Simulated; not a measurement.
# Yb2Al2N6H6, PBE: a self-consistent calculation at fixed positions

Program: an electronic-structure code (development build), plane waves with its own PAW datasets. The cell is a known structure type with other elements put in, then strained and with its atoms displaced. It was generated, and needn't be a real material.

## Input

Lengths are in Å, energies in eV and positions fractional. Keys for the starting density, mixing and convergence are left out.

```yaml
crystal:
  lattice:
    - [2.695128, 4.476058, -0.037799]
    - [-2.840847, 4.560183, -0.110744]
    - [0.092512, -0.108765, 6.696343]
  atoms:
    - { symbol: Yb, position: [0.00068, 0.993628, 0.005646] }
    - { symbol: Yb, position: [0.993461, 0.0011, 0.502527] }
    - { symbol: Al, position: [0.335483, 0.326374, 0.251165] }
    - { symbol: Al, position: [0.674085, 0.671058, 0.748251] }
    - { symbol: "N", position: [0.318848, 0.090928, 0.239886] }
    - { symbol: "N", position: [0.916387, 0.400011, 0.737392] }
    - { symbol: "N", position: [0.597157, 0.317745, 0.240108] }
    - { symbol: "N", position: [0.681441, 0.918789, 0.749288] }
    - { symbol: "N", position: [0.082395, 0.605112, 0.256961] }
    - { symbol: "N", position: [0.389554, 0.683507, 0.749884] }
    - { symbol: H, position: [0.523365, 0.917237, 0.246273] }
    - { symbol: H, position: [0.105644, 0.434862, 0.744965] }
    - { symbol: H, position: [0.548493, 0.538213, 0.251372] }
    - { symbol: H, position: [0.472799, 0.090443, 0.74374] }
    - { symbol: H, position: [0.917036, 0.54319, 0.265385] }
    - { symbol: H, position: [0.446948, 0.462966, 0.749365] }
kpoints:
  mp_grid: { grid: [4, 4, 3], shift: [0.0, 0.0, 0.5] }
magnetization:
  spin_polarized: false
scf:
  occupations: { method: fermi_dirac }
  lower_state_search: "off"
hamiltonian:
  pseudopotentials: { kind: paw }
  xc: pbe
basis:
  ecutwfc: 420
```

## Result

- Free energy: -31047.4764 eV per cell, -1940.4673 eV per atom (its zero depends on the PAW datasets)
- Energy extrapolated to zero smearing: -31047.2209 eV per cell
- Valence electrons: 90
- k-points at the start of the run: 26
- Spin: not polarised

Electrons near each atom are the smooth valence density's integral over a sphere (radii in Å: Yb 1.40, Al 1.40, N 1.02, H 0.66). The spheres may overlap, only waves up to 11 Å⁻¹ are summed, and the values aren't ionic charges.

| Atom | Electrons |
|---|---|
| Yb 1 | 21.85 |
| Yb 2 | 21.85 |
| Al 3 | 8.38 |
| Al 4 | 7.86 |
| N 5 | 5.42 |
| N 6 | 5.29 |
| N 7 | 5.34 |
| N 8 | 5.39 |
| N 9 | 5.29 |
| N 10 | 5.26 |
| H 11 | 0.90 |
| H 12 | 0.85 |
| H 13 | 0.85 |
| H 14 | 0.89 |
| H 15 | 0.90 |
| H 16 | 0.87 |

Long-wave Fourier components of the smooth valence density, as its integral over the cell times exp(-iG·r), in electrons:

| h k l | d, Å | Re | Im |
|---|---|---|---|
| 0 0 1 | 6.692 | -0.19 | -0.42 |
| 0 1 0 | 4.783 | 33.8 | 0.40 |
| 1 0 0 | 4.654 | 33.6 | 0.39 |
| 1 1 0 | 4.515 | 33.3 | 2.02 |
| 0 1 -1 | 3.966 | 8.23 | 0.83 |
| 1 0 1 | 3.831 | -8.13 | -1.19 |
| 0 1 1 | 3.820 | -6.81 | 0.26 |
| 1 0 -1 | 3.811 | 6.39 | -0.90 |
| 1 1 -1 | 3.800 | -6.88 | 0.34 |
| 1 1 1 | 3.688 | 7.30 | -0.05 |
| 0 0 2 | 3.346 | 6.08 | -3.09 |
| 0 1 -2 | 2.794 | 36.0 | 2.40 |
| 1 -1 0 | 2.766 | 24.0 | -0.13 |
| 1 1 -2 | 2.730 | 35.2 | 2.03 |

This state isn't known to be the ground state.
